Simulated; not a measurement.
# K2Ge2Cd2, PBEsol: a self-consistent calculation at fixed positions

Program: an electronic-structure code (development build), plane waves with its own PAW datasets. The cell is a known structure type with other elements put in, at an estimated volume. It was generated, and needn't be a real material.

## Input

Lengths are in Å, energies in eV and positions fractional. Keys for the starting density, mixing and convergence are left out.

```yaml
crystal:
  lattice:
    - [4.711184, 0.0, 0.0]
    - [-2.355592, 4.08001, 0.0]
    - [0.0, 0.0, 9.422369]
  atoms:
    - { symbol: K, position: [0.0, 0.0, 0.0] }
    - { symbol: K, position: [0.0, 0.0, 0.5] }
    - { symbol: Ge, position: [0.3333, 0.6667, 0.75] }
    - { symbol: Ge, position: [0.6666, 0.3333, 0.25] }
    - { symbol: Cd, position: [0.3333, 0.6667, 0.25] }
    - { symbol: Cd, position: [0.6666, 0.3333, 0.75] }
kpoints:
  mp_grid: { grid: [5, 5, 2], shift: [0.0, 0.0, 0.0] }
magnetization:
  spin_polarized: false
scf:
  occupations: { method: fermi_dirac, width: 0.0314 }
  lower_state_search: "off"
hamiltonian:
  pseudopotentials: { kind: paw }
  xc: pbesol
basis:
  ecutwfc: 420
```

## Result

- Free energy: -27906.9981 eV per cell, -4651.1663 eV per atom (its zero depends on the PAW datasets)
- Energy extrapolated to zero smearing: -27906.9814 eV per cell
- Valence electrons: 86
- k-points at the start of the run: 18
- Spin: not polarised

Electrons near each atom are the smooth valence density's integral over a sphere (radii in Å: K 1.40, Ge 1.40, Cd 1.40). The spheres may overlap, only waves up to 11 Å⁻¹ are summed, and the values aren't ionic charges.

| Atom | Electrons |
|---|---|
| K 1 | 7.89 |
| K 2 | 7.89 |
| Ge 3 | 12.79 |
| Ge 4 | 12.79 |
| Cd 5 | 18.78 |
| Cd 6 | 18.78 |

Long-wave Fourier components of the smooth valence density, as its integral over the cell times exp(-iG·r), in electrons:

| h k l | d, Å | Re | Im |
|---|---|---|---|
| 0 0 2 | 4.711 | -43.6 | 0.00 |
| 0 1 0 | 4.080 | -14.5 | 0.00 |
| 1 0 0 | 4.080 | -14.5 | -0.01 |
| 1 -1 0 | 4.080 | -14.5 | -0.01 |
| 0 1 1 | 3.744 | 7.68 | 0.00 |
| 0 1 -1 | 3.744 | -7.68 | 0.00 |
| 1 0 1 | 3.744 | -7.68 | 0.00 |
| 1 0 -1 | 3.744 | 7.68 | 0.00 |
| 1 -1 1 | 3.744 | 7.68 | 0.00 |
| 1 -1 -1 | 3.744 | -7.68 | 0.00 |
| 0 1 2 | 3.084 | 33.8 | 0.00 |
| 0 1 -2 | 3.084 | 33.8 | 0.00 |
| 1 0 2 | 3.084 | 33.8 | 0.01 |
| 1 0 -2 | 3.084 | 33.8 | 0.01 |

This state isn't known to be the ground state.
